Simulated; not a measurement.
# LaPd3Sr2Tl2, a composed functional: a self-consistent calculation at fixed positions

Program: an electronic-structure code (development build), plane waves with its own PAW datasets. The cell is a stack of two films. It was generated, and needn't be a real material.

## Input

Lengths are in Å, energies in eV and positions fractional. Keys for the starting density, mixing and convergence are left out.

```yaml
crystal:
  lattice:
    - [4.158332, -0.057942, 0.013858]
    - [-0.057942, 4.099534, -0.075772]
    - [0.043691, -0.2389, 13.021092]
  atoms:
    - { symbol: La, position: [0.993694, 0.356006, 0.08739] }
    - { symbol: Pd, position: [0.488007, 0.86324, 0.077579] }
    - { symbol: Pd, position: [0.051506, 0.891939, 0.257187] }
    - { symbol: Pd, position: [0.492632, 0.348685, 0.271059] }
    - { symbol: Sr, position: [0.425255, 0.556767, 0.608509] }
    - { symbol: Sr, position: [0.450952, 0.567266, 0.898342] }
    - { symbol: Tl, position: [0.911428, 0.082612, 0.441351] }
    - { symbol: Tl, position: [0.936607, 0.071391, 0.736548] }
kpoints:
  mp_grid: { grid: [4, 5, 2], shift: [0.0, 0.0, 0.5] }
magnetization:
  spin_polarized: false
scf:
  occupations: { method: fermi_dirac, width: 0.0524 }
  lower_state_search: "off"
hamiltonian:
  pseudopotentials: { kind: paw }
  xc: { exchange: r2scan, correlation: pbe }
basis:
  ecutwfc: 500
```

## Result

- Free energy: -57244.1082 eV per cell, -7155.5135 eV per atom (its zero depends on the PAW datasets)
- Energy extrapolated to zero smearing: -57244.0842 eV per cell
- Valence electrons: 111
- k-points at the start of the run: 20
- Spin: not polarised

Electrons near each atom are the smooth valence density's integral over a sphere (radii in Å: La 1.40, Pd 1.40, Sr 1.40, Tl 1.40). The spheres may overlap, only waves up to 11 Å⁻¹ are summed, and the values aren't ionic charges.

| Atom | Electrons |
|---|---|
| La 1 | 8.32 |
| Pd 2 | 17.45 |
| Pd 3 | 17.30 |
| Pd 4 | 17.14 |
| Sr 5 | 8.02 |
| Sr 6 | 8.16 |
| Tl 7 | 11.28 |
| Tl 8 | 11.34 |

Long-wave Fourier components of the smooth valence density, as its integral over the cell times exp(-iG·r), in electrons:

| h k l | d, Å | Re | Im |
|---|---|---|---|
| 0 0 1 | 13.014 | 8.75 | -29.0 |
| 0 0 2 | 6.507 | -17.9 | -9.92 |
| 0 0 3 | 4.338 | 7.72 | 1.30 |
| 1 0 0 | 4.157 | -4.21 | -2.36 |
| 0 1 0 | 4.096 | 13.1 | -0.40 |
| 1 0 1 | 3.967 | -18.7 | -1.76 |
| 1 0 -1 | 3.953 | -9.91 | -7.18 |
| 0 1 -1 | 3.949 | -1.79 | 18.0 |
| 0 1 1 | 3.867 | -2.58 | 4.62 |
| 0 1 -2 | 3.525 | -12.3 | 9.11 |
| 1 0 2 | 3.513 | -12.8 | 10.4 |
| 1 0 -2 | 3.494 | -6.29 | -3.67 |
| 0 1 2 | 3.411 | 4.72 | 5.65 |
| 0 0 4 | 3.254 | 14.9 | -13.0 |

This state isn't known to be the ground state.
